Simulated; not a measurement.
# K4Li2Al2F12, PBE: a self-consistent calculation at fixed positions

Program: an electronic-structure code (development build), plane waves with its own PAW datasets. The cell is a slab in vacuum. It was generated, and needn't be a real material.

## Input

Lengths are in Å, energies in eV and positions fractional. Keys for the starting density, mixing and convergence are left out.

```yaml
crystal:
  lattice:
    - [5.699389, 0.0, 0.0]
    - [2.911579, 4.969122, 0.0]
    - [0.0, 0.0, 21.36815]
  atoms:
    - { symbol: K, position: [0.45505, 0.475769, 0.133523] }
    - { symbol: K, position: [0.787528, 0.820416, 0.341679] }
    - { symbol: K, position: [0.795858, 0.790258, 0.025895] }
    - { symbol: K, position: [0.130915, 0.137379, 0.235324] }
    - { symbol: Li, position: [0.789206, 0.812622, 0.186068] }
    - { symbol: Li, position: [0.123898, 0.160288, 0.397113] }
    - { symbol: Al, position: [0.121165, 0.140528, 0.078698] }
    - { symbol: Al, position: [0.457033, 0.484787, 0.28933] }
    - { symbol: F, position: [0.972942, 0.451085, 0.12974] }
    - { symbol: F, position: [0.288309, 0.805808, 0.341049] }
    - { symbol: F, position: [0.431983, 0.984701, 0.127443] }
    - { symbol: F, position: [0.763807, 0.332012, 0.34377] }
    - { symbol: F, position: [0.281356, 0.809609, 0.031404] }
    - { symbol: F, position: [0.606096, 0.179597, 0.241064] }
    - { symbol: F, position: [0.808851, 0.286792, 0.02756] }
    - { symbol: F, position: [0.14916, 0.628905, 0.241171] }
    - { symbol: F, position: [0.277663, 0.279781, 0.030489] }
    - { symbol: F, position: [0.603217, 0.63824, 0.244171] }
    - { symbol: F, position: [0.963621, 0.988245, 0.129261] }
    - { symbol: F, position: [0.299976, 0.338522, 0.340546] }
kpoints:
  mp_grid: { grid: [4, 4, 1], shift: [0.5, 0.0, 0.0] }
magnetization:
  spin_polarized: false
scf:
  occupations: { method: fermi_dirac }
  lower_state_search: "off"
hamiltonian:
  pseudopotentials: { kind: paw }
  xc: pbe
basis:
  ecutwfc: 420
```

## Result

- Free energy: -17363.0778 eV per cell, -868.1539 eV per atom (its zero depends on the PAW datasets)
- Energy extrapolated to zero smearing: -17363.0371 eV per cell
- Valence electrons: 132
- k-points at the start of the run: 8
- Spin: not polarised

Electrons near each atom are the smooth valence density's integral over a sphere (radii in Å: K 1.40, Li 1.40, Al 1.40, F 0.96). The spheres may overlap, only waves up to 11 Å⁻¹ are summed, and the values aren't ionic charges.

| Atom | Electrons |
|---|---|
| K 1 | 7.85 |
| K 2 | 7.83 |
| K 3 | 7.82 |
| K 4 | 7.86 |
| Li 5 | 2.85 |
| Li 6 | 2.54 |
| Al 7 | 3.87 |
| Al 8 | 4.06 |
| F 9 | 6.75 |
| F 10 | 6.73 |
| F 11 | 6.75 |
| F 12 | 6.73 |
| F 13 | 6.69 |
| F 14 | 6.76 |
| F 15 | 6.70 |
| F 16 | 6.76 |
| F 17 | 6.74 |
| F 18 | 6.77 |
| F 19 | 6.75 |
| F 20 | 6.74 |

Long-wave Fourier components of the smooth valence density, as the integral over the cell of the density times exp(-iG·r), in electrons:

| h k l | d, Å | Re | Im |
|---|---|---|---|
| 0 0 1 | 21.368 | 36.3 | -90.3 |
| 0 0 2 | 10.684 | -17.3 | -16.7 |
| 0 0 3 | 7.123 | 25.5 | -11.2 |
| 0 0 4 | 5.342 | -0.38 | -27.3 |
| 1 1 0 | 4.971 | 2.35 | -3.08 |
| 0 1 0 | 4.969 | -0.08 | -3.28 |
| 1 0 0 | 4.917 | 0.67 | -4.65 |
| 1 1 1 | 4.841 | -2.30 | -5.82 |
| 1 1 -1 | 4.841 | -1.56 | 0.49 |
| 0 1 1 | 4.840 | 1.31 | 1.09 |
| 0 1 -1 | 4.840 | 4.75 | -2.91 |
| 1 0 1 | 4.792 | -0.27 | 0.87 |
| 1 0 -1 | 4.792 | 6.58 | -2.98 |
| 1 1 2 | 4.507 | -5.99 | -2.42 |

This state isn't known to be the ground state.
